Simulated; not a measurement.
# SnScPd2, PBE: a self-consistent calculation at fixed positions

Program: an electronic-structure code (development build), plane waves with its own PAW datasets. The cell matches entry 1522424 of the Crystallography Open Database, at 1.004 times its volume per atom.

## Input

Lengths are in Å, energies in eV and positions fractional. Keys for the starting density, mixing and convergence are left out.

```yaml
crystal:
  lattice:
    - [0.0, 3.255881, 3.255881]
    - [3.255881, 0.0, 3.255881]
    - [3.255881, 3.255881, 0.0]
  atoms:
    - { symbol: Sn, position: [0.5, 0.5, 0.5] }
    - { symbol: Sc, position: [0.0, 0.0, 0.0] }
    - { symbol: Pd, position: [0.25, 0.25, 0.25] }
    - { symbol: Pd, position: [0.75, 0.75, 0.75] }
kpoints:
  mp_grid: { grid: [5, 5, 5], shift: [0.0, 0.0, 0.0] }
magnetization:
  spin_polarized: false
scf:
  occupations: { method: fermi_dirac }
  lower_state_search: "off"
hamiltonian:
  pseudopotentials: { kind: paw }
  xc: pbe
basis:
  ecutwfc: 420
```

## Result

- Free energy: -22109.1610 eV per cell, -5527.2903 eV per atom (its zero depends on the PAW datasets)
- Energy extrapolated to zero smearing: -22109.1232 eV per cell
- Valence electrons: 61
- k-points at the start of the run: 10
- Spin: not polarised

Electrons near each atom are the smooth valence density's integral over a sphere (radii in Å: Sn 1.40, Sc 1.40, Pd 1.40). The spheres may overlap, only waves up to 11 Å⁻¹ are summed, and the values aren't ionic charges.

| Atom | Electrons |
|---|---|
| Sn 1 | 12.38 |
| Sc 2 | 9.64 |
| Pd 3 | 17.41 |
| Pd 4 | 17.41 |

Long-wave Fourier components of the smooth valence density, as its integral over the cell times exp(-iG·r), in electrons:

| h k l | d, Å | Re | Im |
|---|---|---|---|
| 0 0 1 | 3.760 | -2.19 | 0.00 |
| 0 1 0 | 3.760 | -2.19 | 0.00 |
| 1 0 0 | 3.760 | -2.19 | 0.00 |
| 1 1 1 | 3.760 | -2.19 | 0.00 |
| 0 1 1 | 3.256 | -9.36 | 0.00 |
| 1 0 1 | 3.256 | -9.36 | 0.00 |
| 1 1 0 | 3.256 | -9.36 | 0.00 |
| 0 1 -1 | 2.302 | 28.9 | 0.00 |
| 1 0 -1 | 2.302 | 28.9 | 0.00 |
| 1 1 2 | 2.302 | 28.9 | 0.00 |
| 1 2 1 | 2.302 | 28.9 | 0.00 |
| 1 -1 0 | 2.302 | 28.9 | 0.00 |
| 2 1 1 | 2.302 | 28.9 | 0.00 |
| 0 1 2 | 1.963 | -1.12 | 0.00 |

This state isn't known to be the ground state.
